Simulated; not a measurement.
# F8Tl2Rb2, r2SCAN: a self-consistent calculation at fixed positions

Program: an electronic-structure code (development build), plane waves with its own PAW datasets. The cell is a known structure type with other elements put in, at an estimated volume. It was generated, and needn't be a real material.

## Input

Lengths are in Å, energies in eV and positions fractional. Keys for the starting density, mixing and convergence are left out.

```yaml
crystal:
  lattice:
    - [0.0, 5.900368, 0.0]
    - [5.900368, 0.0, 0.0]
    - [2.950184, 2.950184, -6.312463]
  atoms:
    - { symbol: F, position: [0.227, 0.322, 0.836] }
    - { symbol: F, position: [0.072, 0.187, 0.336] }
    - { symbol: F, position: [0.937, 0.842, 0.836] }
    - { symbol: F, position: [0.592, 0.477, 0.336] }
    - { symbol: F, position: [0.523, 0.928, 0.664] }
    - { symbol: F, position: [0.678, 0.063, 0.164] }
    - { symbol: F, position: [0.813, 0.408, 0.664] }
    - { symbol: F, position: [0.158, 0.773, 0.164] }
    - { symbol: Tl, position: [0.0, 0.0, 0.0] }
    - { symbol: Tl, position: [0.75, 0.25, 0.5] }
    - { symbol: Rb, position: [0.5, 0.5, 0.0] }
    - { symbol: Rb, position: [0.25, 0.75, 0.5] }
kpoints:
  mp_grid: { grid: [4, 4, 3], shift: [0.5, 0.5, 0.0] }
magnetization:
  spin_polarized: false
scf:
  occupations: { method: fermi_dirac }
  lower_state_search: "off"
hamiltonian:
  pseudopotentials: { kind: paw }
  xc: r2scan
basis:
  ecutwfc: 500
```

## Result

- Free energy: -35953.9815 eV per cell, -2996.1651 eV per atom (its zero depends on the PAW datasets)
- Energy extrapolated to zero smearing: -35953.9815 eV per cell
- Valence electrons: 100
- k-points at the start of the run: 24
- Spin: not polarised

Electrons near each atom are the smooth valence density's integral over a sphere (radii in Å: F 0.96, Tl 1.40, Rb 1.40). The spheres may overlap, only waves up to 11 Å⁻¹ are summed, and the values aren't ionic charges.

| Atom | Electrons |
|---|---|
| F 1 | 6.76 |
| F 2 | 6.76 |
| F 3 | 6.76 |
| F 4 | 6.76 |
| F 5 | 6.76 |
| F 6 | 6.76 |
| F 7 | 6.76 |
| F 8 | 6.76 |
| Tl 9 | 11.83 |
| Tl 10 | 11.83 |
| Rb 11 | 7.49 |
| Rb 12 | 7.49 |

Long-wave Fourier components of the smooth valence density, as its integral over the cell times exp(-iG·r), in electrons:

| h k l | d, Å | Re | Im |
|---|---|---|---|
| 0 1 0 | 5.345 | 7.48 | -7.48 |
| 0 1 1 | 5.345 | 7.48 | 7.48 |
| 1 0 0 | 5.345 | 7.48 | 7.48 |
| 1 0 1 | 5.345 | 7.48 | -7.48 |
| 1 1 0 | 3.481 | 26.5 | 0.00 |
| 1 1 2 | 3.481 | 26.5 | 0.00 |
| 1 -1 1 | 3.481 | 26.5 | 0.00 |
| 1 -1 -1 | 3.481 | 26.5 | 0.00 |
| 0 1 2 | 3.426 | 9.50 | -9.50 |
| 0 1 -1 | 3.426 | 9.50 | 9.50 |
| 1 0 2 | 3.426 | 9.50 | 9.50 |
| 1 0 -1 | 3.426 | 9.50 | -9.50 |
| 0 0 2 | 3.156 | 2.04 | 0.00 |
| 0 2 1 | 2.950 | -5.44 | 0.00 |

This state isn't known to be the ground state.
